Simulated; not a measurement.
# PrSi2Ru2, PBE: a self-consistent calculation at fixed positions

Program: an electronic-structure code (development build), plane waves with its own PAW datasets. The cell is a known structure type with other elements put in, at an estimated volume. It was generated, and needn't be a real material.

## Input

Lengths are in Å, energies in eV and positions fractional. Keys for the starting density, mixing and convergence are left out.

```yaml
crystal:
  lattice:
    - [0.0, 4.18115392, 0.0]
    - [4.18115392, 0.0, 0.0]
    - [2.09057696, 2.09057696, -4.86684293]
  symmetry: { detect: false, time_reversal: true }
  atoms:
    - { symbol: Pr, position: [0.0, 0.0, 0.0], spin: 2.0 }
    - { symbol: Si, position: [0.373, 0.373, 0.254] }
    - { symbol: Si, position: [0.627, 0.627, 0.746] }
    - { symbol: Ru, position: [0.75, 0.25, 0.5], spin: 2.0 }
    - { symbol: Ru, position: [0.25, 0.75, 0.5], spin: 2.0 }
kpoints:
  mp_grid: { grid: [5, 5, 4], shift: [0.0, 0.0, 0.5] }
magnetization:
  spin_polarized: true
scf:
  occupations: { method: fermi_dirac }
  lower_state_search: standard
hamiltonian:
  pseudopotentials: { kind: paw }
  xc: pbe
basis:
  ecutwfc: 420
```

## Result

- Free energy: -19967.9254 eV per cell, -3993.5851 eV per atom (its zero depends on the PAW datasets)
- Energy extrapolated to zero smearing: -19967.8233 eV per cell
- Valence electrons: 53
- k-points at the start of the run: 50
- Spin: collinear
- Total spin moment of the cell: about 2.1 μB

Electrons near each atom are the smooth valence density's integral over a sphere (radii in Å: Pr 1.40, Si 1.40, Ru 1.40). The spheres may overlap, only waves up to 11 Å⁻¹ are summed, and the values aren't ionic charges. The spin moments are the program's own, from other spheres that don't overlap.

| Atom | Electrons | Spin moment, μB |
|---|---|---|
| Pr 1 | 10.44 | 2.00 |
| Si 2 | 3.91 | 0.00 |
| Si 3 | 3.91 | 0.00 |
| Ru 4 | 15.41 | -0.06 |
| Ru 5 | 15.41 | -0.06 |

Long-wave Fourier components of the smooth valence density, as its integral over the cell times exp(-iG·r), in electrons:

| h k l | d, Å | Re | Im |
|---|---|---|---|
| 0 0 1 | 4.867 | -17.2 | 0.00 |
| 0 1 0 | 3.842 | 4.93 | 0.00 |
| 0 1 1 | 3.842 | 4.93 | 0.00 |
| 1 0 0 | 3.842 | 4.93 | 0.00 |
| 1 0 1 | 3.842 | 4.93 | 0.00 |
| 1 1 1 | 2.957 | -11.5 | 0.00 |
| 1 -1 0 | 2.957 | -11.5 | 0.00 |
| 0 1 2 | 2.563 | 5.25 | 0.00 |
| 0 1 -1 | 2.563 | 5.25 | 0.00 |
| 1 0 2 | 2.563 | 5.25 | 0.00 |
| 1 0 -1 | 2.563 | 5.25 | 0.00 |
| 1 1 0 | 2.527 | 20.2 | 0.00 |
| 1 1 2 | 2.527 | 20.2 | 0.00 |
| 1 -1 1 | 2.527 | 20.2 | 0.00 |

This state isn't known to be the ground state. An open f shell has many self-consistent states, and a run often ends in a higher one.
